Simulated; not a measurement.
# Bi2P2O8, r2SCAN with spin-orbit coupling: a self-consistent calculation at fixed positions

Program: an electronic-structure code (development build), plane waves with its own PAW datasets. The cell matches entry 1007149 of the Crystallography Open Database, at 1.016 times its volume per atom.

## Input

Lengths are in Å, energies in eV and positions fractional. Keys for the starting density, mixing and convergence are left out.

```yaml
crystal:
  lattice:
    - [4.896613, 0.0, 0.0]
    - [0.0, 7.110192, 0.0]
    - [-0.514531, 0.0, 4.705715]
  atoms:
    - { symbol: Bi, position: [0.14343, 0.25, 0.1675] }
    - { symbol: Bi, position: [0.85657, 0.75, 0.8325] }
    - { symbol: P, position: [0.3736, 0.75, 0.3042] }
    - { symbol: P, position: [0.6264, 0.25, 0.6958] }
    - { symbol: O, position: [0.678, 0.75, 0.23] }
    - { symbol: O, position: [0.322, 0.25, 0.77] }
    - { symbol: O, position: [0.599, 0.25, 0.368] }
    - { symbol: O, position: [0.401, 0.75, 0.632] }
    - { symbol: O, position: [0.208, 0.579, 0.174] }
    - { symbol: O, position: [0.792, 0.079, 0.826] }
    - { symbol: O, position: [0.792, 0.421, 0.826] }
    - { symbol: O, position: [0.208, 0.921, 0.174] }
kpoints:
  mp_grid: { grid: [4, 3, 4], shift: [0.5, 0.0, 0.0] }
magnetization:
  noncollinear: true
  spin_orbit: true
scf:
  occupations: { method: methfessel_paxton, width: 0.0382 }
hamiltonian:
  pseudopotentials: { kind: paw_fr }
  xc: r2scan
basis:
  ecutwfc: 500
```

## Result

- Free energy: -30824.2011 eV per cell, -2568.6834 eV per atom (its zero depends on the PAW datasets)
- Energy extrapolated to zero smearing: -30824.2011 eV per cell
- Valence electrons: 88
- k-points at the start of the run: 16
- Spin: spinor wavefunctions, with every site's spin moment under 0.01 μB

Electrons near each atom are the smooth valence density's integral over a sphere (radii in Å: Bi 1.40, P 1.39, O 0.95). The spheres may overlap, only waves up to 11 Å⁻¹ are summed, and the values aren't ionic charges.

| Atom | Electrons |
|---|---|
| Bi 1 | 12.56 |
| Bi 2 | 12.56 |
| P 3 | 9.46 |
| P 4 | 9.46 |
| O 5 | 5.90 |
| O 6 | 5.90 |
| O 7 | 5.90 |
| O 8 | 5.90 |
| O 9 | 5.91 |
| O 10 | 5.91 |
| O 11 | 5.91 |
| O 12 | 5.91 |

Long-wave Fourier components of the smooth valence density, as its integral over the cell times exp(-iG·r), in electrons:

| h k l | d, Å | Re | Im |
|---|---|---|---|
| 1 0 0 | 4.868 | 1.61 | 0.00 |
| 0 0 1 | 4.706 | 12.8 | 0.00 |
| 1 1 0 | 4.016 | -5.73 | 0.00 |
| 1 -1 0 | 4.016 | 5.73 | 0.00 |
| 0 1 1 | 3.924 | -1.25 | 0.00 |
| 0 1 -1 | 3.924 | 1.25 | 0.00 |
| 1 0 -1 | 3.583 | 32.9 | 0.00 |
| 0 2 0 | 3.555 | -31.1 | 0.00 |
| 1 0 1 | 3.213 | -4.48 | 0.00 |
| 1 1 -1 | 3.200 | -0.33 | 0.00 |
| 1 -1 -1 | 3.200 | 0.33 | 0.00 |
| 1 1 1 | 2.928 | -13.9 | 0.00 |
| 1 -1 1 | 2.928 | 13.9 | 0.00 |
| 1 2 0 | 2.871 | 5.95 | 0.00 |

This state isn't known to be the ground state.
